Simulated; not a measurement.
# RhHf, r2SCAN: a self-consistent calculation at fixed positions

Program: an electronic-structure code (development build), plane waves with its own PAW datasets. The cell is a known structure type with other elements put in, then strained and with its atoms displaced. It was generated, and needn't be a real material.

## Input

Lengths are in Å, energies in eV and positions fractional. Keys for the starting density, mixing and convergence are left out.

```yaml
crystal:
  lattice:
    - [3.082742, -0.018849, -0.021918]
    - [-0.018849, 3.106386, 0.035212]
    - [-0.021918, 0.035212, 3.160805]
  atoms:
    - { symbol: Rh, position: [0.509614, 0.498601, 0.579765] }
    - { symbol: Hf, position: [0.026824, 0.958888, 0.984735] }
kpoints:
  mp_grid: { grid: [6, 6, 6], shift: [0.5, 0.0, 0.5] }
magnetization:
  spin_polarized: false
scf:
  occupations: { method: fermi_dirac, width: 0.0129 }
  lower_state_search: "off"
hamiltonian:
  pseudopotentials: { kind: paw }
  xc: r2scan
basis:
  ecutwfc: 500
```

## Result

- Free energy: -22149.1801 eV per cell, -11074.5900 eV per atom (its zero depends on the PAW datasets)
- Energy extrapolated to zero smearing: -22149.1789 eV per cell
- Valence electrons: 43
- k-points at the start of the run: 108
- Spin: not polarised

Electrons near each atom are the smooth valence density's integral over a sphere (radii in Å: Rh 1.40, Hf 1.40). The spheres may overlap, only waves up to 11 Å⁻¹ are summed, and the values aren't ionic charges.

| Atom | Electrons |
|---|---|
| Rh 1 | 16.85 |
| Hf 2 | 24.49 |

Long-wave Fourier components of the smooth valence density, as the integral over the cell of the density times exp(-iG·r), in electrons:

| h k l | d, Å | Re | Im |
|---|---|---|---|
| 0 0 1 | 3.160 | 8.11 | 7.18 |
| 0 1 0 | 3.106 | 6.15 | 4.48 |
| 1 0 0 | 3.082 | 6.47 | -2.32 |
| 0 1 1 | 2.240 | 19.7 | 1.05 |
| 1 0 -1 | 2.222 | 20.1 | -0.23 |
| 1 -1 0 | 2.201 | 19.9 | -6.10 |
| 1 0 1 | 2.191 | 19.8 | -5.04 |
| 0 1 -1 | 2.191 | 19.9 | 5.88 |
| 1 1 0 | 2.175 | 20.8 | 0.80 |
| 1 -1 -1 | 1.828 | 4.30 | -7.78 |
| 1 1 1 | 1.796 | 5.77 | 4.81 |
| 1 1 -1 | 1.787 | 5.65 | -2.40 |
| 1 -1 1 | 1.785 | 5.39 | -0.50 |
| 0 0 2 | 1.580 | 10.7 | -1.94 |

This state isn't known to be the ground state.
